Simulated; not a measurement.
# Ga6Li2I2, PBE: a self-consistent calculation at fixed positions

Program: an electronic-structure code (development build), plane waves with its own PAW datasets. The cell is a known structure type with other elements put in, then strained and with its atoms displaced. It was generated, and needn't be a real material.

## Input

Lengths are in Å, energies in eV and positions fractional. Keys for the starting density, mixing and convergence are left out.

```yaml
crystal:
  lattice:
    - [6.084389, -0.009703, -0.006857]
    - [-3.050597, 5.254822, -0.015197]
    - [-0.006471, -0.020298, 5.721158]
  atoms:
    - { symbol: Ga, position: [0.344042, 0.092394, 0.909262] }
    - { symbol: Ga, position: [0.249699, 0.340787, 0.417546] }
    - { symbol: Ga, position: [0.908596, 0.246174, 0.913227] }
    - { symbol: Ga, position: [0.656908, 0.902335, 0.410613] }
    - { symbol: Ga, position: [0.749335, 0.652339, 0.912836] }
    - { symbol: Ga, position: [0.089011, 0.752808, 0.417586] }
    - { symbol: Li, position: [0.005062, 0.003894, 0.6608] }
    - { symbol: Li, position: [0.999634, 0.004525, 0.170386] }
    - { symbol: I, position: [0.336663, 0.667827, 0.250807] }
    - { symbol: I, position: [0.664243, 0.336628, 0.743883] }
kpoints:
  mp_grid: { grid: [4, 4, 3], shift: [0.0, 0.5, 0.5] }
magnetization:
  spin_polarized: false
scf:
  occupations: { method: fermi_dirac }
  lower_state_search: "off"
hamiltonian:
  pseudopotentials: { kind: paw }
  xc: pbe
basis:
  ecutwfc: 420
```

## Result

- Free energy: -38106.0160 eV per cell, -3810.6016 eV per atom (its zero depends on the PAW datasets)
- Energy extrapolated to zero smearing: -38105.9411 eV per cell
- Valence electrons: 118
- k-points at the start of the run: 24
- Spin: not polarised

Electrons near each atom are the smooth valence density's integral over a sphere (radii in Å: Ga 1.40, Li 1.40, I 1.40). The spheres may overlap, only waves up to 11 Å⁻¹ are summed, and the values aren't ionic charges.

| Atom | Electrons |
|---|---|
| Ga 1 | 12.74 |
| Ga 2 | 12.69 |
| Ga 3 | 12.58 |
| Ga 4 | 12.86 |
| Ga 5 | 12.83 |
| Ga 6 | 12.61 |
| Li 7 | 3.56 |
| Li 8 | 3.51 |
| I 9 | 16.31 |
| I 10 | 16.34 |

Long-wave Fourier components of the smooth valence density, as its integral over the cell times exp(-iG·r), in electrons:

| h k l | d, Å | Re | Im |
|---|---|---|---|
| 0 0 1 | 5.721 | -1.14 | 0.56 |
| 1 -1 0 | 5.272 | -0.98 | -0.49 |
| 1 0 0 | 5.257 | -2.74 | 0.15 |
| 0 1 0 | 5.250 | -2.41 | 0.10 |
| 0 1 -1 | 3.882 | -28.6 | -11.9 |
| 1 0 -1 | 3.882 | 27.2 | 12.3 |
| 1 -1 1 | 3.880 | 28.6 | -11.7 |
| 1 -1 -1 | 3.874 | -29.6 | -11.5 |
| 1 0 1 | 3.860 | -27.4 | 12.4 |
| 0 1 1 | 3.854 | 28.6 | -12.8 |
| 2 -1 0 | 3.042 | 2.64 | 0.15 |
| 1 -2 0 | 3.038 | 1.85 | 0.95 |
| 1 1 0 | 3.030 | 2.20 | -1.01 |
| 0 0 2 | 2.861 | 3.45 | 43.0 |

This state isn't known to be the ground state.
